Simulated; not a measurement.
# Se3Bi2, a composed functional: a self-consistent calculation at fixed positions

Program: an electronic-structure code (development build), plane waves with its own PAW datasets. The cell is a slab in vacuum. It was generated, and needn't be a real material.

## Input

Lengths are in Å, energies in eV and positions fractional. Keys for the starting density, mixing and convergence are left out.

```yaml
crystal:
  lattice:
    - [4.061466, 0.0, 0.0]
    - [-2.098184, -9.309715, 0.0]
    - [0.0, 0.0, 19.69258855]
  atoms:
    - { symbol: Se, position: [0.024391, 0.611399, 0.46397676] }
    - { symbol: Se, position: [0.449627, 0.42576, 0.53343615] }
    - { symbol: Se, position: [0.806043, 0.021811, 0.50101958] }
    - { symbol: Bi, position: [0.360585, 0.211692, 0.43163447] }
    - { symbol: Bi, position: [0.168617, 0.85921, 0.56836553] }
kpoints:
  mp_grid: { grid: [5, 2, 1], shift: [0.0, 0.0, 0.0] }
magnetization:
  spin_polarized: false
scf:
  occupations: { method: fermi_dirac }
  lower_state_search: "off"
hamiltonian:
  pseudopotentials: { kind: paw }
  xc:
    exchange: { pbe: { weight: 1.0, kappa: 0.477, mu: 0.1047 } }
    correlation: pbe
efield:
  axis: 3
  dipole_correction: true
  amplitude: 0.045
basis:
  ecutwfc: 420
```

## Result

- Free energy: -40583.8678 eV per cell, -8116.7736 eV per atom (its zero depends on the PAW datasets)
- Energy extrapolated to zero smearing: -40583.7860 eV per cell
- Valence electrons: 78
- k-points at the start of the run: 6
- Spin: not polarised

Electrons near each atom are the smooth valence density's integral over a sphere (radii in Å: Se 1.40, Bi 1.40). The spheres may overlap, only waves up to 11 Å⁻¹ are summed, and the values aren't ionic charges.

| Atom | Electrons |
|---|---|
| Se 1 | 14.58 |
| Se 2 | 14.62 |
| Se 3 | 14.86 |
| Bi 4 | 12.66 |
| Bi 5 | 12.66 |

Long-wave Fourier components of the smooth valence density, as its integral over the cell times exp(-iG·r), in electrons:

| h k l | d, Å | Re | Im |
|---|---|---|---|
| 0 0 1 | 19.693 | -73.5 | -0.17 |
| 0 0 2 | 9.846 | 61.4 | 0.29 |
| 0 1 0 | 9.310 | 1.77 | -1.83 |
| 0 1 1 | 8.417 | -7.38 | 3.76 |
| 0 1 -1 | 8.417 | 4.92 | -0.44 |
| 0 1 2 | 6.765 | 9.94 | -4.79 |
| 0 1 -2 | 6.765 | -10.2 | 2.39 |
| 0 0 3 | 6.564 | -44.9 | -0.31 |
| 0 1 3 | 5.365 | -8.88 | 4.77 |
| 0 1 -3 | 5.365 | 12.0 | -3.47 |
| 0 0 4 | 4.923 | 27.8 | 0.23 |
| 0 2 0 | 4.655 | 11.0 | -0.31 |
| 0 2 1 | 4.530 | -23.4 | 5.09 |
| 0 2 -1 | 4.530 | -0.23 | -3.56 |

This state isn't known to be the ground state.
